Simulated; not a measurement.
# Yb4Mg2Se8, LDA +U: a self-consistent calculation at fixed positions

Program: an electronic-structure code (development build), plane waves with its own PAW datasets. The cell is a known structure type with other elements put in, then strained and with its atoms displaced. It was generated, and needn't be a real material.

## Input

Lengths are in Å, energies in eV and positions fractional. Keys for the starting density, mixing and convergence are left out.

```yaml
crystal:
  lattice:
    - [0.039309, 5.530575, 5.595253]
    - [5.605351, 0.055584, 5.578978]
    - [5.691268, 5.600217, -0.030334]
  atoms:
    - { symbol: Yb, position: [0.645325, 0.635239, 0.609671] }
    - { symbol: Yb, position: [0.114783, 0.630175, 0.618521] }
    - { symbol: Yb, position: [0.607699, 0.63193, 0.13641] }
    - { symbol: Yb, position: [0.633658, 0.129772, 0.627618] }
    - { symbol: Mg, position: [0.001954, 0.016907, 0.962936] }
    - { symbol: Mg, position: [0.258655, 0.235586, 0.276948] }
    - { symbol: Se, position: [0.354767, 0.397627, 0.37903] }
    - { symbol: Se, position: [0.383457, 0.836438, 0.869231] }
    - { symbol: Se, position: [0.355132, 0.385952, 0.855503] }
    - { symbol: Se, position: [0.909517, 0.359822, 0.869893] }
    - { symbol: Se, position: [0.828379, 0.38983, 0.396841] }
    - { symbol: Se, position: [0.874405, 0.885019, 0.855802] }
    - { symbol: Se, position: [0.373279, 0.894747, 0.383871] }
    - { symbol: Se, position: [0.863977, 0.864618, 0.383061] }
kpoints:
  mp_grid: { grid: [3, 3, 3], shift: [0.5, 0.5, 0.0] }
magnetization:
  spin_polarized: false
scf:
  occupations: { method: gaussian, width: 0.0152 }
hamiltonian:
  pseudopotentials: { kind: paw }
  xc: lda
  hubbard:
    projectors: all-electron-ortho-atomic
    sites: [{ species: Yb, l: f, u_eff: 4.59 }]
basis:
  ecutwfc: 420
```

## Result

- Free energy: -101126.4724 eV per cell, -7223.3195 eV per atom (its zero depends on the PAW datasets)
- Energy extrapolated to zero smearing: -101126.4714 eV per cell
- Valence electrons: 244
- k-points at the start of the run: 14
- Spin: not polarised

Electrons near each atom are the smooth valence density's integral over a sphere (radii in Å: Yb 1.40, Mg 1.40, Se 1.40). The spheres may overlap, only waves up to 11 Å⁻¹ are summed, and the values aren't ionic charges.

| Atom | Electrons |
|---|---|
| Yb 1 | 22.35 |
| Yb 2 | 22.31 |
| Yb 3 | 22.17 |
| Yb 4 | 22.28 |
| Mg 5 | 9.36 |
| Mg 6 | 9.30 |
| Se 7 | 15.17 |
| Se 8 | 15.12 |
| Se 9 | 15.02 |
| Se 10 | 15.16 |
| Se 11 | 15.22 |
| Se 12 | 15.17 |
| Se 13 | 15.19 |
| Se 14 | 15.14 |

Eigenvalues of the Hubbard occupation matrices (for one spin):

- Yb 1 4f: 0.93 0.95 0.97 1.00 1.00 1.00 1.00
- Yb 2 4f: 0.93 0.96 0.97 1.00 1.00 1.00 1.00
- Yb 3 4f: 0.94 0.97 0.97 1.00 1.00 1.00 1.00
- Yb 4 4f: 0.94 0.96 0.97 1.00 1.00 1.00 1.00

Long-wave Fourier components of the smooth valence density, as its integral over the cell times exp(-iG·r), in electrons:

| h k l | d, Å | Re | Im |
|---|---|---|---|
| 0 0 1 | 6.525 | -32.4 | 26.9 |
| 1 1 1 | 6.479 | -19.1 | -21.2 |
| 1 0 0 | 6.417 | -19.7 | 22.3 |
| 0 1 0 | 6.393 | -22.7 | 25.5 |
| 0 1 1 | 5.627 | 5.34 | 0.82 |
| 1 1 0 | 5.602 | -1.07 | -0.46 |
| 1 0 1 | 5.537 | 0.65 | 3.95 |
| 1 1 2 | 3.992 | 14.7 | -5.18 |
| 1 0 -1 | 3.987 | 16.0 | -17.4 |
| 1 2 1 | 3.954 | 15.0 | 19.6 |
| 0 1 -1 | 3.943 | 14.5 | -4.91 |
| 2 1 1 | 3.933 | 15.3 | -8.70 |
| 1 -1 0 | 3.903 | 16.7 | 7.67 |
| 0 1 2 | 3.417 | 29.0 | 31.8 |

This state isn't known to be the ground state.
